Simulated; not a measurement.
# Pr2, PBE: a self-consistent calculation at fixed positions

Program: an electronic-structure code (development build), plane waves with its own PAW datasets. The cell is a known structure type with other elements put in, then strained and with its atoms displaced. It was generated, and needn't be a real material.

## Input

Lengths are in Å, energies in eV and positions fractional. Keys for the starting density, mixing and convergence are left out.

```yaml
crystal:
  lattice:
    - [3.633377, 0.003698, 0.024146]
    - [-1.813486, 3.124818, 0.063021]
    - [0.038401, 0.137902, 5.941931]
  atoms:
    - { symbol: Pr, position: [0.307011, 0.717906, 0.290707] }
    - { symbol: Pr, position: [0.57824, 0.320088, 0.760022] }
kpoints:
  mp_grid: { grid: [6, 6, 3], shift: [0.5, 0.0, 0.0] }
magnetization:
  spin_polarized: false
scf:
  occupations: { method: fermi_dirac }
  lower_state_search: "off"
hamiltonian:
  pseudopotentials: { kind: paw }
  xc: pbe
basis:
  ecutwfc: 420
```

## Result

- Free energy: -13867.9677 eV per cell, -6933.9838 eV per atom (its zero depends on the PAW datasets)
- Energy extrapolated to zero smearing: -13867.5914 eV per cell
- Valence electrons: 26
- k-points at the start of the run: 54
- Spin: not polarised

Electrons near each atom are the smooth valence density's integral over a sphere (radii in Å: Pr 1.40). The spheres may overlap, only waves up to 11 Å⁻¹ are summed, and the values aren't ionic charges.

| Atom | Electrons |
|---|---|
| Pr 1 | 10.48 |
| Pr 2 | 10.48 |

Long-wave Fourier components of the smooth valence density, as its integral over the cell times exp(-iG·r), in electrons:

| h k l | d, Å | Re | Im |
|---|---|---|---|
| 0 0 1 | 5.936 | -1.96 | 0.32 |
| 1 0 0 | 3.143 | -7.29 | -2.75 |
| 1 -1 0 | 3.139 | -5.31 | -2.76 |
| 0 1 0 | 3.124 | -3.68 | 0.44 |
| 0 0 2 | 2.968 | -10.1 | 3.34 |
| 0 1 1 | 2.820 | 9.48 | -2.71 |
| 1 0 1 | 2.819 | -6.77 | -1.38 |
| 1 -1 -1 | 2.789 | -6.44 | -4.79 |
| 1 -1 1 | 2.760 | 8.42 | 2.80 |
| 1 0 -1 | 2.738 | 6.82 | 3.90 |
| 0 1 -1 | 2.712 | -8.67 | -0.35 |
| 0 1 2 | 2.204 | 0.79 | -0.37 |
| 1 0 2 | 2.197 | 5.02 | 0.21 |
| 1 -1 -2 | 2.170 | 2.85 | 2.92 |

This state isn't known to be the ground state.
